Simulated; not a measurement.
# O6Ti2Hg2, ωPBEh: a self-consistent calculation at fixed positions

Program: an electronic-structure code (development build), plane waves with its own PAW datasets. The cell is strained, with displaced atoms. It was generated, and needn't be a real material.

## Input

Lengths are in Å, energies in eV and positions fractional. Keys for the starting density, mixing and convergence are left out.

```yaml
crystal:
  lattice:
    - [2.678013, 4.825148, -0.019543]
    - [-2.526251, 4.737528, -0.037162]
    - [-2.561982, 1.522361, 4.470711]
  atoms:
    - { symbol: O, position: [0.659195, 0.08335, 0.720423] }
    - { symbol: O, position: [0.280863, 0.893639, 0.777435] }
    - { symbol: O, position: [0.819476, 0.512393, 0.759684] }
    - { symbol: O, position: [0.738201, 0.081103, 0.245123] }
    - { symbol: O, position: [0.354304, 0.924615, 0.258023] }
    - { symbol: O, position: [0.174307, 0.476675, 0.258035] }
    - { symbol: Ti, position: [0.002388, 0.005784, 0.007475] }
    - { symbol: Ti, position: [0.481569, 0.005219, 0.483959] }
    - { symbol: Hg, position: [0.237614, 0.522828, 0.75699] }
    - { symbol: Hg, position: [0.77043, 0.501643, 0.253645] }
kpoints:
  mp_grid: { grid: [3, 3, 2], shift: [0, 0, 0] }
magnetization:
  spin_polarized: false
scf:
  occupations: { method: fermi_dirac }
hamiltonian:
  pseudopotentials: { kind: paw }
  xc: wpbeh
basis:
  ecutwfc: 420
```

## Result

The hybrid ran on the mesh above. Its free energy and density were then corrected to a 4×5×4 mesh, by adding the change that a PBE run showed between the two meshes.

- Free energy: -36017.6768 eV per cell, -3601.7677 eV per atom (its zero depends on the PAW datasets)
- Valence electrons: 100
- k-points at the start of the run: 10
- Spin: not polarised

Electrons near each atom are the smooth valence density's integral over a sphere (radii in Å: O 0.95, Ti 1.40, Hg 1.40). The spheres may overlap, only waves up to 11 Å⁻¹ are summed, and the values aren't ionic charges.

| Atom | Electrons |
|---|---|
| O 1 | 5.69 |
| O 2 | 5.76 |
| O 3 | 5.75 |
| O 4 | 5.74 |
| O 5 | 5.84 |
| O 6 | 5.81 |
| Ti 7 | 11.41 |
| Ti 8 | 12.79 |
| Hg 9 | 18.44 |
| Hg 10 | 18.48 |

Long-wave Fourier components of the smooth valence density, as its integral over the cell times exp(-iG·r), in electrons:

| h k l | d, Å | Re | Im |
|---|---|---|---|
| 1 1 0 | 4.521 | -3.46 | -1.19 |
| 0 0 1 | 4.489 | 0.19 | -1.43 |
| 1 0 0 | 4.382 | 0.36 | -0.74 |
| 0 1 1 | 4.259 | -4.69 | -0.90 |
| 1 1 1 | 3.875 | -4.44 | 4.20 |
| 1 0 -1 | 3.816 | -4.61 | -0.23 |
| 0 1 0 | 3.766 | -5.21 | 1.70 |
| 1 1 -1 | 2.768 | 30.5 | -4.37 |
| 2 1 0 | 2.757 | 25.9 | -0.68 |
| 1 0 1 | 2.724 | 30.0 | -1.26 |
| 0 1 2 | 2.682 | 27.5 | -4.00 |
| 1 2 1 | 2.678 | 25.2 | -4.54 |
| 1 -1 -1 | 2.601 | 24.3 | 2.35 |
| 2 1 -1 | 2.357 | -10.7 | -1.12 |

This state isn't known to be the ground state.
